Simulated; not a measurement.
# O8Rh4, PBEsol: a self-consistent calculation at fixed positions

Program: an electronic-structure code (development build), plane waves with its own PAW datasets. The cell is strained, with displaced atoms. It was generated, and needn't be a real material.

## Input

Lengths are in Å, energies in eV and positions fractional. Keys for the starting density, mixing and convergence are left out.

```yaml
crystal:
  lattice:
    - [4.480756, 0.03598, 0.15458]
    - [0.03598, 4.494441, 0.048462]
    - [0.21281, 0.066718, 6.181099]
  atoms:
    - { symbol: O, position: [0.317774, 0.320975, 0.033799] }
    - { symbol: O, position: [0.280354, 0.312813, 0.474131] }
    - { symbol: O, position: [0.186428, 0.808426, 0.24608] }
    - { symbol: O, position: [0.17479, 0.84338, 0.757268] }
    - { symbol: O, position: [0.669408, 0.689592, 0.999076] }
    - { symbol: O, position: [0.67338, 0.712152, 0.496191] }
    - { symbol: O, position: [0.7755, 0.181406, 0.222803] }
    - { symbol: O, position: [0.787685, 0.224786, 0.757007] }
    - { symbol: Rh, position: [0.052486, 0.976158, 0.982781] }
    - { symbol: Rh, position: [0.976044, 0.004725, 0.505349] }
    - { symbol: Rh, position: [0.485817, 0.526379, 0.214681] }
    - { symbol: Rh, position: [0.419942, 0.455205, 0.726145] }
kpoints:
  mp_grid: { grid: [4, 4, 3], shift: [0.5, 0.5, 0.5] }
magnetization:
  spin_polarized: false
scf:
  occupations: { method: fermi_dirac }
  lower_state_search: "off"
hamiltonian:
  pseudopotentials: { kind: paw }
  xc: pbesol
basis:
  ecutwfc: 420
```

## Result

- Free energy: -29824.6372 eV per cell, -2485.3864 eV per atom (its zero depends on the PAW datasets)
- Energy extrapolated to zero smearing: -29824.4849 eV per cell
- Valence electrons: 116
- k-points at the start of the run: 24
- Spin: not polarised

Electrons near each atom are the smooth valence density's integral over a sphere (radii in Å: O 0.95, Rh 1.40). The spheres may overlap, only waves up to 11 Å⁻¹ are summed, and the values aren't ionic charges.

| Atom | Electrons |
|---|---|
| O 1 | 5.88 |
| O 2 | 5.73 |
| O 3 | 5.77 |
| O 4 | 6.03 |
| O 5 | 5.78 |
| O 6 | 5.60 |
| O 7 | 5.59 |
| O 8 | 5.62 |
| Rh 9 | 17.61 |
| Rh 10 | 16.85 |
| Rh 11 | 18.16 |
| Rh 12 | 16.76 |

Long-wave Fourier components of the smooth valence density, as its integral over the cell times exp(-iG·r), in electrons:

| h k l | d, Å | Re | Im |
|---|---|---|---|
| 0 0 1 | 6.169 | 2.45 | 0.19 |
| 0 1 0 | 4.493 | 0.90 | -0.28 |
| 1 0 0 | 4.472 | -0.80 | -9.68 |
| 1 0 1 | 3.745 | 0.83 | 0.10 |
| 0 1 1 | 3.668 | 3.08 | 4.53 |
| 0 1 -1 | 3.597 | -5.79 | 0.15 |
| 1 0 -1 | 3.508 | -5.59 | -7.93 |
| 1 1 0 | 3.194 | 45.3 | 6.21 |
| 1 -1 0 | 3.146 | 45.7 | 2.01 |
| 0 0 2 | 3.084 | 0.97 | -7.26 |
| 1 1 1 | 2.913 | -1.05 | -3.67 |
| 1 -1 1 | 2.842 | 1.11 | -6.58 |
| 1 -1 -1 | 2.765 | -3.40 | -7.50 |
| 1 1 -1 | 2.765 | 7.78 | -3.64 |

This state isn't known to be the ground state.
